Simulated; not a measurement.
# O4Bi2K2, a composed functional: a self-consistent calculation at fixed positions

Program: an electronic-structure code (development build), plane waves with its own PAW datasets. The cell matches entry 1528047 of the Crystallography Open Database, at 1.038 times its volume per atom.

## Input

Lengths are in Å, energies in eV and positions fractional. Keys for the starting density, mixing and convergence are left out.

```yaml
crystal:
  lattice:
    - [3.961346, 3.997791, 0.0]
    - [3.961346, -3.997791, 0.0]
    - [3.459076, 0.0, -4.958465]
  atoms:
    - { symbol: O, position: [0.538, 0.906, 0.726] }
    - { symbol: O, position: [0.094, 0.462, 0.774] }
    - { symbol: O, position: [0.462, 0.094, 0.274] }
    - { symbol: O, position: [0.906, 0.538, 0.226] }
    - { symbol: Bi, position: [0.1447, 0.8553, 0.75] }
    - { symbol: Bi, position: [0.8553, 0.1447, 0.25] }
    - { symbol: K, position: [0.6166, 0.3834, 0.75] }
    - { symbol: K, position: [0.3834, 0.6166, 0.25] }
kpoints:
  mp_grid: { grid: [4, 4, 4], shift: [0.5, 0.5, 0.0] }
magnetization:
  spin_polarized: false
scf:
  occupations: { method: fermi_dirac }
  lower_state_search: "off"
hamiltonian:
  pseudopotentials: { kind: paw }
  xc: { exchange: r2scan, correlation: pbesol }
basis:
  ecutwfc: 500
```

## Result

- Free energy: -30223.6916 eV per cell, -3777.9614 eV per atom (its zero depends on the PAW datasets)
- Energy extrapolated to zero smearing: -30223.6916 eV per cell
- Valence electrons: 72
- k-points at the start of the run: 22
- Spin: not polarised

Electrons near each atom are the smooth valence density's integral over a sphere (radii in Å: O 0.95, Bi 1.40, K 1.40). The spheres may overlap, only waves up to 11 Å⁻¹ are summed, and the values aren't ionic charges.

| Atom | Electrons |
|---|---|
| O 1 | 5.63 |
| O 2 | 5.63 |
| O 3 | 5.63 |
| O 4 | 5.63 |
| Bi 5 | 12.67 |
| Bi 6 | 12.67 |
| K 7 | 7.89 |
| K 8 | 7.89 |

Long-wave Fourier components of the smooth valence density, as its integral over the cell times exp(-iG·r), in electrons:

| h k l | d, Å | Re | Im |
|---|---|---|---|
| 0 1 0 | 5.043 | 1.93 | 0.00 |
| 1 0 0 | 5.043 | 1.93 | 0.00 |
| 0 1 1 | 4.741 | -14.7 | 0.00 |
| 1 0 1 | 4.741 | 14.7 | 0.00 |
| 1 -1 0 | 3.998 | -17.7 | 0.00 |
| 1 1 0 | 3.249 | 9.57 | 0.00 |
| 1 -1 1 | 3.112 | 12.5 | 0.00 |
| 1 -1 -1 | 3.112 | -12.5 | 0.00 |
| 1 1 2 | 2.944 | -11.2 | 0.00 |
| 0 1 -1 | 2.942 | 5.87 | 0.00 |
| 1 0 -1 | 2.942 | -5.87 | 0.00 |
| 0 2 1 | 2.807 | -35.0 | 0.00 |
| 2 0 1 | 2.807 | 35.0 | 0.00 |
| 0 1 2 | 2.763 | 1.14 | 0.00 |

This state isn't known to be the ground state.
